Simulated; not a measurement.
# Ga2SiMn3La3, PBE: a self-consistent calculation at fixed positions

Program: an electronic-structure code (development build), plane waves with its own PAW datasets. The cell is a known structure type with other elements put in, then strained and with its atoms displaced. It was generated, and needn't be a real material.

## Input

Lengths are in Å, energies in eV and positions fractional. Keys for the starting density, mixing and convergence are left out.

```yaml
crystal:
  lattice:
    - [3.518204, 6.195059, -0.039672]
    - [-3.558767, 6.218477, -0.026728]
    - [-0.007902, -0.023403, 4.416595]
  atoms:
    - { symbol: Ga, position: [0.301142, 0.354208, 0.994756] }
    - { symbol: Ga, position: [0.678862, 0.675349, 0.965574] }
    - { symbol: Si, position: [0.021842, 0.002932, 0.498488] }
    - { symbol: Mn, position: [0.267364, 0.759349, 0.991451] }
    - { symbol: Mn, position: [0.776494, 0.958436, 0.011739] }
    - { symbol: Mn, position: [0.018891, 0.228113, 0.990401] }
    - { symbol: La, position: [0.543426, 0.450734, 0.506347] }
    - { symbol: La, position: [0.4248, 0.98421, 0.462921] }
    - { symbol: La, position: [0.977639, 0.580662, 0.501266] }
kpoints:
  mp_grid: { grid: [3, 3, 4], shift: [0.5, 0.5, 0.0] }
magnetization:
  spin_polarized: false
scf:
  occupations: { method: fermi_dirac }
  lower_state_search: "off"
hamiltonian:
  pseudopotentials: { kind: paw }
  xc: pbe
basis:
  ecutwfc: 420
```

## Result

- Free energy: -38646.3551 eV per cell, -4294.0395 eV per atom (its zero depends on the PAW datasets)
- Energy extrapolated to zero smearing: -38646.0219 eV per cell
- Valence electrons: 108
- k-points at the start of the run: 19
- Spin: not polarised

Electrons near each atom are the smooth valence density's integral over a sphere (radii in Å: Ga 1.40, Si 1.40, Mn 1.40, La 1.40). The spheres may overlap, only waves up to 11 Å⁻¹ are summed, and the values aren't ionic charges.

| Atom | Electrons |
|---|---|
| Ga 1 | 12.14 |
| Ga 2 | 12.35 |
| Si 3 | 3.15 |
| Mn 4 | 14.26 |
| Mn 5 | 14.18 |
| Mn 6 | 14.22 |
| La 7 | 8.31 |
| La 8 | 8.38 |
| La 9 | 8.35 |

Long-wave Fourier components of the smooth valence density, as its integral over the cell times exp(-iG·r), in electrons:

| h k l | d, Å | Re | Im |
|---|---|---|---|
| 1 1 0 | 6.206 | -4.97 | -3.67 |
| 0 1 0 | 6.165 | -0.65 | 7.14 |
| 1 0 0 | 6.130 | 1.22 | -3.09 |
| 0 0 1 | 4.416 | 36.9 | 1.96 |
| 1 1 -1 | 3.617 | -1.18 | -0.90 |
| 1 0 -1 | 3.598 | 8.13 | -2.08 |
| 0 1 -1 | 3.594 | 6.83 | 5.78 |
| 0 1 1 | 3.587 | 4.41 | -0.93 |
| 1 2 0 | 3.582 | 2.83 | 8.33 |
| 1 1 1 | 3.580 | 3.63 | -0.12 |
| 1 0 1 | 3.569 | 6.65 | -1.36 |
| 2 1 0 | 3.562 | -2.51 | -14.6 |
| 1 -1 0 | 3.538 | 12.5 | 17.0 |
| 2 2 0 | 3.103 | -6.59 | -4.61 |

This state isn't known to be the ground state.
